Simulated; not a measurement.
# BaYAg2S4, a composed functional: a self-consistent calculation at fixed positions

Program: an electronic-structure code (development build), plane waves with its own PAW datasets. The cell is a known structure type with other elements put in, at an estimated volume. It was generated, and needn't be a real material.

## Input

Lengths are in Å, energies in eV and positions fractional. Keys for the starting density, mixing and convergence are left out.

```yaml
crystal:
  lattice:
    - [-3.597636, 4.097378, 3.459828]
    - [3.597636, -4.097378, 3.459828]
    - [3.597636, 4.097378, -3.459828]
  atoms:
    - { symbol: Ba, position: [0.0, 0.0, 0.0] }
    - { symbol: "Y", position: [0.5, 0.0, 0.5] }
    - { symbol: Ag, position: [0.2041, 0.5, 0.7041] }
    - { symbol: Ag, position: [0.7959, 0.5, 0.2959] }
    - { symbol: S, position: [0.5335, 0.3959, 0.5262] }
    - { symbol: S, position: [0.8697, 0.0073, 0.4738] }
    - { symbol: S, position: [0.4665, 0.9927, 0.8624] }
    - { symbol: S, position: [0.1303, 0.6041, 0.1376] }
kpoints:
  mp_grid: { grid: [4, 4, 4], shift: [0.5, 0.5, 0.5] }
magnetization:
  spin_polarized: false
scf:
  occupations: { method: fermi_dirac }
  lower_state_search: "off"
hamiltonian:
  pseudopotentials: { kind: paw }
  xc: { exchange: r2scan, correlation: pbe }
basis:
  ecutwfc: 500
```

## Result

- Free energy: -28663.6129 eV per cell, -3582.9516 eV per atom (its zero depends on the PAW datasets)
- Energy extrapolated to zero smearing: -28663.5668 eV per cell
- Valence electrons: 83
- k-points at the start of the run: 17
- Spin: not polarised

Electrons near each atom are the smooth valence density's integral over a sphere (radii in Å: Ba 1.40, Y 1.40, Ag 1.40, S 1.32). The spheres may overlap, only waves up to 11 Å⁻¹ are summed, and the values aren't ionic charges.

| Atom | Electrons |
|---|---|
| Ba 1 | 7.31 |
| Y 2 | 9.29 |
| Ag 3 | 17.93 |
| Ag 4 | 17.93 |
| S 5 | 5.44 |
| S 6 | 5.44 |
| S 7 | 5.44 |
| S 8 | 5.44 |

Long-wave Fourier components of the smooth valence density, as its integral over the cell times exp(-iG·r), in electrons:

| h k l | d, Å | Re | Im |
|---|---|---|---|
| 0 0 1 | 5.407 | -14.2 | 0.00 |
| 1 -1 0 | 5.407 | -14.2 | 0.00 |
| 0 1 -1 | 5.287 | 4.94 | 0.00 |
| 1 0 0 | 5.287 | 4.94 | 0.00 |
| 0 1 0 | 4.987 | -16.0 | 0.00 |
| 1 0 -1 | 4.987 | -16.0 | 0.00 |
| 1 -1 1 | 4.097 | -21.1 | 0.00 |
| 1 -1 -1 | 3.598 | 28.4 | 0.00 |
| 1 1 -1 | 3.460 | 27.1 | 0.00 |
| 0 1 -2 | 3.166 | 30.6 | -9.02 |
| 1 0 1 | 3.166 | 30.6 | -9.02 |
| 1 -2 1 | 3.166 | 30.6 | -9.02 |
| 2 -1 0 | 3.166 | 30.6 | 9.02 |
| 2 -1 -1 | 2.974 | 6.45 | -5.71 |

This state isn't known to be the ground state.
